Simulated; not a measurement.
# Br2FAl4, r2SCAN: a self-consistent calculation at fixed positions

Program: an electronic-structure code (development build), plane waves with its own PAW datasets. The cell is a known structure type with other elements put in, at an estimated volume. It was generated, and needn't be a real material.

## Input

Lengths are in Å, energies in eV and positions fractional. Keys for the starting density, mixing and convergence are left out.

```yaml
crystal:
  lattice:
    - [0.0, 4.455709, 0.0]
    - [4.455709, 0.0, 0.0]
    - [2.227854, 2.227854, -7.059237]
  atoms:
    - { symbol: Br, position: [0.35614, 0.35614, 0.28772] }
    - { symbol: Br, position: [0.64386, 0.64386, 0.71228] }
    - { symbol: F, position: [0.0, 0.0, 0.0] }
    - { symbol: Al, position: [0.15489, 0.15489, 0.69022] }
    - { symbol: Al, position: [0.84511, 0.84511, 0.30978] }
    - { symbol: Al, position: [0.5, 0.0, 0.0] }
    - { symbol: Al, position: [0.0, 0.5, 0.0] }
kpoints:
  mp_grid: { grid: [4, 4, 3], shift: [0.5, 0.5, 0.0] }
magnetization:
  spin_polarized: false
scf:
  occupations: { method: fermi_dirac, width: 0.0613 }
  lower_state_search: "off"
hamiltonian:
  pseudopotentials: { kind: paw }
  xc: r2scan
basis:
  ecutwfc: 500
```

## Result

- Free energy: -8552.5224 eV per cell, -1221.7889 eV per atom (its zero depends on the PAW datasets)
- Energy extrapolated to zero smearing: -8552.5105 eV per cell
- Valence electrons: 33
- k-points at the start of the run: 16
- Spin: not polarised

Electrons near each atom are the smooth valence density's integral over a sphere (radii in Å: Br 1.40, F 0.96, Al 1.40). The spheres may overlap, only waves up to 11 Å⁻¹ are summed, and the values aren't ionic charges.

| Atom | Electrons |
|---|---|
| Br 1 | 6.08 |
| Br 2 | 6.08 |
| F 3 | 6.81 |
| Al 4 | 1.79 |
| Al 5 | 1.79 |
| Al 6 | 1.91 |
| Al 7 | 1.91 |

Long-wave Fourier components of the smooth valence density, as its integral over the cell times exp(-iG·r), in electrons:

| h k l | d, Å | Re | Im |
|---|---|---|---|
| 0 0 1 | 7.059 | 6.59 | 0.00 |
| 0 1 1 | 4.249 | 1.94 | 0.00 |
| 1 0 1 | 4.249 | 1.94 | 0.00 |
| 0 1 0 | 4.249 | 1.94 | 0.00 |
| 1 0 0 | 4.249 | 1.94 | 0.00 |
| 0 0 2 | 3.530 | -0.50 | 0.00 |
| 0 1 2 | 3.236 | 10.2 | 0.00 |
| 0 1 -1 | 3.236 | 10.2 | 0.00 |
| 1 0 2 | 3.236 | 10.2 | 0.00 |
| 1 0 -1 | 3.236 | 10.2 | 0.00 |
| 1 1 1 | 3.151 | 11.6 | 0.00 |
| 1 -1 0 | 3.151 | 11.6 | 0.00 |
| 1 1 0 | 2.877 | 2.99 | 0.00 |
| 1 1 2 | 2.877 | 2.98 | 0.00 |

This state isn't known to be the ground state.
